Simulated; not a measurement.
# KF3Co, a composed functional: a self-consistent calculation at fixed positions

Program: an electronic-structure code (development build), plane waves with its own PAW datasets. The cell matches entry 2310428 of the Crystallography Open Database, at 1.015 times its volume per atom.

## Input

Lengths are in Å, energies in eV and positions fractional. Keys for the starting density, mixing and convergence are left out.

```yaml
crystal:
  lattice:
    - [4.091701, 0.0, 0.0]
    - [0.0, 4.091701, 0.0]
    - [0.0, 0.0, 4.091701]
  atoms:
    - { symbol: K, position: [0.0, 0.0, 0.0] }
    - { symbol: F, position: [0.0, 0.5, 0.5] }
    - { symbol: F, position: [0.5, 0.0, 0.5] }
    - { symbol: F, position: [0.5, 0.5, 0.0] }
    - { symbol: Co, position: [0.5, 0.5, 0.5], spin: 3.0 }
kpoints:
  mp_grid: { grid: [3, 3, 3], shift: [0, 0, 0] }
magnetization:
  spin_polarized: true
scf:
  occupations: { method: fermi_dirac }
hamiltonian:
  pseudopotentials: { kind: paw }
  xc: { preset: r2scan0, exx: 0.282 }
basis:
  ecutwfc: 500
```

## Result

The hybrid ran on the mesh above. Its free energy and density were then corrected to a 5×5×5 mesh, by adding the change that an r2SCAN run showed between the two meshes.

- Free energy: -9104.9310 eV per cell, -1820.9862 eV per atom (its zero depends on the PAW datasets)
- Valence electrons: 47
- Spin: collinear
- Total spin moment of the cell: about 3.0 μB

Electrons near each atom are the smooth valence density's integral over a sphere (radii in Å: K 1.40, F 0.96, Co 1.39). The spheres may overlap, only waves up to 11 Å⁻¹ are summed, and the values aren't ionic charges. The spin moments are the program's own, from other spheres that don't overlap.

| Atom | Electrons | Spin moment, μB |
|---|---|---|
| K 1 | 7.80 | 0.00 |
| F 2 | 6.78 | 0.05 |
| F 3 | 6.78 | 0.05 |
| F 4 | 6.78 | 0.05 |
| Co 5 | 16.34 | 2.70 |

Long-wave Fourier components of the smooth valence density, as its integral over the cell times exp(-iG·r), in electrons:

| h k l | d, Å | Re | Im |
|---|---|---|---|
| 0 0 1 | 4.092 | -13.9 | 0.00 |
| 0 1 0 | 4.092 | -13.9 | 0.00 |
| 1 0 0 | 4.092 | -13.9 | 0.00 |
| 0 1 1 | 2.893 | 11.6 | 0.00 |
| 0 1 -1 | 2.893 | 11.6 | 0.00 |
| 1 0 1 | 2.893 | 11.6 | 0.00 |
| 1 0 -1 | 2.893 | 11.6 | 0.00 |
| 1 1 0 | 2.893 | 11.6 | 0.00 |
| 1 -1 0 | 2.893 | 11.6 | 0.00 |
| 1 1 1 | 2.362 | 7.16 | 0.00 |
| 1 1 -1 | 2.362 | 7.16 | 0.00 |
| 1 -1 1 | 2.362 | 7.16 | 0.00 |
| 1 -1 -1 | 2.362 | 7.12 | 0.00 |
| 0 0 2 | 2.046 | 25.3 | 0.00 |

This state isn't known to be the ground state. A hybrid can settle in a wrong state on a partly filled d or f shell, so these values are doubtful.
